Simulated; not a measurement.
# YCd4As3, r2SCAN: a self-consistent calculation at fixed positions

Program: an electronic-structure code (development build), plane waves with its own PAW datasets. The cell is a known structure type with other elements put in, at an estimated volume. It was generated, and needn't be a real material.

## Input

Lengths are in Å, energies in eV and positions fractional. Keys for the starting density, mixing and convergence are left out.

```yaml
crystal:
  lattice:
    - [2.265258, 3.923536, 0.0]
    - [-2.265258, 3.923536, 0.0]
    - [0.0, -2.615691, 11.418334]
  atoms:
    - { symbol: "Y", position: [0.5, 0.5, 0.5] }
    - { symbol: Cd, position: [0.09568, 0.09568, 0.28704] }
    - { symbol: Cd, position: [0.90432, 0.90432, 0.71296] }
    - { symbol: Cd, position: [0.29908, 0.29908, 0.89724] }
    - { symbol: Cd, position: [0.70092, 0.70092, 0.10276] }
    - { symbol: As, position: [0.22053, 0.22053, 0.66159] }
    - { symbol: As, position: [0.77947, 0.77947, 0.33841] }
    - { symbol: As, position: [0.0, 0.0, 0.0] }
kpoints:
  mp_grid: { grid: [5, 5, 2], shift: [0.0, 0.0, 0.5] }
magnetization:
  spin_polarized: false
scf:
  occupations: { method: fermi_dirac, width: 0.0369 }
  lower_state_search: "off"
hamiltonian:
  pseudopotentials: { kind: paw }
  xc: r2scan
basis:
  ecutwfc: 500
```

## Result

- Free energy: -51528.6468 eV per cell, -6441.0808 eV per atom (its zero depends on the PAW datasets)
- Energy extrapolated to zero smearing: -51528.6378 eV per cell
- Valence electrons: 136
- k-points at the start of the run: 15
- Spin: not polarised

Electrons near each atom are the smooth valence density's integral over a sphere (radii in Å: Y 1.40, Cd 1.40, As 1.40). The spheres may overlap, only waves up to 11 Å⁻¹ are summed, and the values aren't ionic charges.

| Atom | Electrons |
|---|---|
| Y 1 | 8.70 |
| Cd 2 | 18.75 |
| Cd 3 | 18.75 |
| Cd 4 | 18.67 |
| Cd 5 | 18.67 |
| As 6 | 14.15 |
| As 7 | 14.15 |
| As 8 | 13.99 |

Long-wave Fourier components of the smooth valence density, as its integral over the cell times exp(-iG·r), in electrons:

| h k l | d, Å | Re | Im |
|---|---|---|---|
| 0 0 1 | 11.418 | 10.9 | 0.00 |
| 0 0 2 | 5.709 | -11.8 | 0.00 |
| 0 1 0 | 3.898 | 25.5 | 0.00 |
| 1 1 -1 | 3.898 | 25.5 | 0.00 |
| 1 0 0 | 3.898 | 25.5 | 0.00 |
| 0 1 -1 | 3.825 | -17.5 | 0.00 |
| 1 1 0 | 3.825 | -17.5 | 0.00 |
| 1 0 -1 | 3.825 | -17.5 | 0.00 |
| 0 0 3 | 3.806 | 36.9 | 0.00 |
| 0 1 1 | 3.567 | 21.6 | 0.00 |
| 1 1 -2 | 3.567 | 21.6 | 0.00 |
| 1 0 1 | 3.567 | 21.6 | 0.00 |
| 0 1 -2 | 3.405 | -35.4 | 0.00 |
| 1 1 1 | 3.405 | -35.3 | 0.00 |

This state isn't known to be the ground state.
